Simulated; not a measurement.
# Sn4Sr2Cu2, PBE: a self-consistent calculation at fixed positions

Program: an electronic-structure code (development build), plane waves with its own PAW datasets. The cell is strained, with displaced atoms. It was generated, and needn't be a real material.

## Input

Lengths are in Å, energies in eV and positions fractional. Keys for the starting density, mixing and convergence are left out.

```yaml
crystal:
  lattice:
    - [4.438142, 0.002448, -0.025421]
    - [2.213834, -10.170428, 0.050603]
    - [0.025143, 0.029276, -4.665174]
  atoms:
    - { symbol: Sn, position: [0.075845, 0.92566, 0.796404] }
    - { symbol: Sn, position: [0.949242, 0.070419, 0.279362] }
    - { symbol: Sr, position: [0.381089, 0.219951, 0.793816] }
    - { symbol: Sr, position: [0.613078, 0.776915, 0.248624] }
    - { symbol: Sn, position: [0.745436, 0.497206, 0.761098] }
    - { symbol: Sn, position: [0.191457, 0.506661, 0.296736] }
    - { symbol: Cu, position: [0.189665, 0.646333, 0.729522] }
    - { symbol: Cu, position: [0.801854, 0.343747, 0.255895] }
kpoints:
  mp_grid: { grid: [4, 2, 4], shift: [0.0, 0.0, 0.5] }
magnetization:
  spin_polarized: false
scf:
  occupations: { method: fermi_dirac }
  lower_state_search: "off"
hamiltonian:
  pseudopotentials: { kind: paw }
  xc: pbe
basis:
  ecutwfc: 420
```

## Result

- Free energy: -44438.2841 eV per cell, -5554.7855 eV per atom (its zero depends on the PAW datasets)
- Energy extrapolated to zero smearing: -44438.2301 eV per cell
- Valence electrons: 114
- k-points at the start of the run: 16
- Spin: not polarised

Electrons near each atom are the smooth valence density's integral over a sphere (radii in Å: Sn 1.40, Sr 1.40, Cu 1.40). The spheres may overlap, only waves up to 11 Å⁻¹ are summed, and the values aren't ionic charges.

| Atom | Electrons |
|---|---|
| Sn 1 | 12.31 |
| Sn 2 | 12.32 |
| Sr 3 | 8.00 |
| Sr 4 | 8.00 |
| Sn 5 | 12.29 |
| Sn 6 | 12.33 |
| Cu 7 | 18.52 |
| Cu 8 | 18.41 |

Long-wave Fourier components of the smooth valence density, as its integral over the cell times exp(-iG·r), in electrons:

| h k l | d, Å | Re | Im |
|---|---|---|---|
| 0 1 0 | 10.171 | -20.9 | -0.03 |
| 0 2 0 | 5.085 | 11.7 | -1.16 |
| 0 0 1 | 4.665 | -2.11 | -0.23 |
| 1 0 0 | 4.337 | 24.4 | -0.70 |
| 1 1 0 | 4.335 | 26.4 | -1.14 |
| 0 1 -1 | 4.260 | 28.0 | 0.65 |
| 0 1 1 | 4.220 | -17.6 | -2.24 |
| 1 -1 0 | 3.715 | -15.8 | -1.74 |
| 1 2 0 | 3.712 | -7.56 | -3.16 |
| 0 2 -1 | 3.459 | -19.7 | 2.55 |
| 0 2 1 | 3.416 | 15.4 | 6.56 |
| 0 3 0 | 3.390 | 9.85 | 3.39 |
| 1 0 1 | 3.198 | 22.4 | -1.29 |
| 1 1 1 | 3.188 | -15.8 | -1.87 |

This state isn't known to be the ground state.
